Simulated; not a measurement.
# CeHg5, r2SCAN: a self-consistent calculation at fixed positions

Program: an electronic-structure code (development build), plane waves with its own PAW datasets. The cell is a known structure type with other elements put in, at an estimated volume. It was generated, and needn't be a real material.

## Input

Lengths are in Å, energies in eV and positions fractional. Keys for the starting density, mixing and convergence are left out.

```yaml
crystal:
  lattice:
    - [2.997604, 5.191998, 0.0]
    - [-2.997604, 5.191998, 0.0]
    - [0.0, 0.0, 4.934327]
  atoms:
    - { symbol: Ce, position: [0.0, 0.0, 0.0] }
    - { symbol: Hg, position: [0.3333, 0.3334, 0.0] }
    - { symbol: Hg, position: [0.6666, 0.6667, 0.0] }
    - { symbol: Hg, position: [0.5, 0.5, 0.5] }
    - { symbol: Hg, position: [0.5, 0.0, 0.5] }
    - { symbol: Hg, position: [0.0, 0.5, 0.5] }
kpoints:
  mp_grid: { grid: [4, 4, 4], shift: [0.0, 0.0, 0.5] }
magnetization:
  spin_polarized: false
scf:
  occupations: { method: fermi_dirac }
  lower_state_search: standard
hamiltonian:
  pseudopotentials: { kind: paw }
  xc: r2scan
basis:
  ecutwfc: 500
```

## Result

- Free energy: -75729.1789 eV per cell, -12621.5298 eV per atom (its zero depends on the PAW datasets)
- Energy extrapolated to zero smearing: -75729.0190 eV per cell
- Valence electrons: 112
- k-points at the start of the run: 14
- Spin: not polarised

Electrons near each atom are the smooth valence density's integral over a sphere (radii in Å: Ce 1.40, Hg 1.40). The spheres may overlap, only waves up to 11 Å⁻¹ are summed, and the values aren't ionic charges.

| Atom | Electrons |
|---|---|
| Ce 1 | 9.18 |
| Hg 2 | 18.64 |
| Hg 3 | 18.64 |
| Hg 4 | 18.63 |
| Hg 5 | 18.62 |
| Hg 6 | 18.62 |

Long-wave Fourier components of the smooth valence density, as its integral over the cell times exp(-iG·r), in electrons:

| h k l | d, Å | Re | Im |
|---|---|---|---|
| 0 1 0 | 5.192 | -25.5 | 0.01 |
| 1 0 0 | 5.192 | -25.5 | -0.01 |
| 1 1 0 | 5.192 | -25.5 | 0.00 |
| 0 0 1 | 4.934 | -8.66 | 0.00 |
| 0 1 1 | 3.577 | 5.77 | 0.00 |
| 0 1 -1 | 3.577 | 5.77 | 0.00 |
| 1 0 1 | 3.577 | 5.77 | 0.00 |
| 1 0 -1 | 3.577 | 5.77 | 0.00 |
| 1 1 1 | 3.577 | 5.77 | 0.00 |
| 1 1 -1 | 3.577 | 5.77 | 0.00 |
| 1 -1 0 | 2.998 | 16.9 | 0.02 |
| 1 2 0 | 2.998 | 16.9 | -0.01 |
| 2 1 0 | 2.998 | 16.9 | 0.01 |
| 0 2 0 | 2.596 | 25.3 | 0.01 |

This state isn't known to be the ground state.
